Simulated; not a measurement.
# Pr2Ge2Au2, a composed functional +U: a self-consistent calculation at fixed positions

Program: an electronic-structure code (development build), plane waves with its own PAW datasets. The cell is a known structure type with other elements put in, at an estimated volume. It was generated, and needn't be a real material.

## Input

Lengths are in Å, energies in eV and positions fractional. Keys for the starting density, mixing and convergence are left out.

```yaml
crystal:
  lattice:
    - [-2.32567618, 3.80670423, 3.96080295]
    - [4.65135336, 0.0, 0.0]
    - [2.32567618, 3.80670423, -3.96080295]
  atoms:
    - { symbol: Pr, position: [0.5913, 0.5913, 0.4087] }
    - { symbol: Pr, position: [0.2201, 0.7201, 0.7799] }
    - { symbol: Ge, position: [0.64643, 0.32323, 0.99997] }
    - { symbol: Ge, position: [3.0e-05, 0.32323, 0.35357] }
    - { symbol: Au, position: [0.2028, 0.0, 0.2028] }
    - { symbol: Au, position: [0.7972, 0.0, 0.7972] }
kpoints:
  mp_grid: { grid: [4, 5, 4], shift: [0.0, 0.0, 0.0] }
magnetization:
  spin_polarized: false
scf:
  occupations: { method: fermi_dirac }
hamiltonian:
  pseudopotentials: { kind: paw }
  xc: { exchange: b88, correlation: lyp }
  hubbard:
    projectors: all-electron-ortho-atomic
    sites: [{ species: Pr, l: f, u_eff: 5.45 }]
basis:
  ecutwfc: 420
```

## Result

- Free energy: -48870.5251 eV per cell, -8145.0875 eV per atom (its zero depends on the PAW datasets)
- Energy extrapolated to zero smearing: -48870.4644 eV per cell
- Valence electrons: 92
- k-points at the start of the run: 42 (the crystal's symmetry wasn't imposed)
- Spin: not polarised

Electrons near each atom are the smooth valence density's integral over a sphere (radii in Å: Pr 1.40, Ge 1.40, Au 1.40). The spheres may overlap, only waves up to 11 Å⁻¹ are summed, and the values aren't ionic charges.

| Atom | Electrons |
|---|---|
| Pr 1 | 10.36 |
| Pr 2 | 10.30 |
| Ge 3 | 12.96 |
| Ge 4 | 12.96 |
| Au 5 | 17.91 |
| Au 6 | 17.91 |

Eigenvalues of the Hubbard occupation matrices (for one spin):

- Pr 1 4f: 0.01 0.01 0.01 0.01 0.01 0.01 0.99
- Pr 2 4f: 0.01 0.01 0.01 0.01 0.01 0.01 0.99

Long-wave Fourier components of the smooth valence density, as its integral over the cell times exp(-iG·r), in electrons:

| h k l | d, Å | Re | Im |
|---|---|---|---|
| 0 0 1 | 5.489 | 8.04 | -5.53 |
| 1 0 0 | 5.489 | 8.04 | 5.53 |
| 0 1 0 | 4.011 | 10.9 | -8.25 |
| 1 -1 -1 | 4.011 | 10.9 | -8.25 |
| 0 1 1 | 3.969 | -1.51 | 0.00 |
| 1 -1 0 | 3.969 | -1.51 | 0.00 |
| 1 0 -1 | 3.961 | 11.1 | 7.90 |
| 1 0 1 | 3.807 | -21.7 | 0.00 |
| 0 1 -1 | 2.804 | 18.1 | -9.31 |
| 1 1 0 | 2.804 | 18.1 | -9.31 |
| 1 -1 -2 | 2.804 | 18.1 | -9.30 |
| 2 -1 -1 | 2.804 | 18.1 | -9.31 |
| 1 1 1 | 2.761 | -18.0 | 17.5 |
| 1 -1 1 | 2.761 | -18.0 | -17.4 |

This state isn't known to be the ground state.
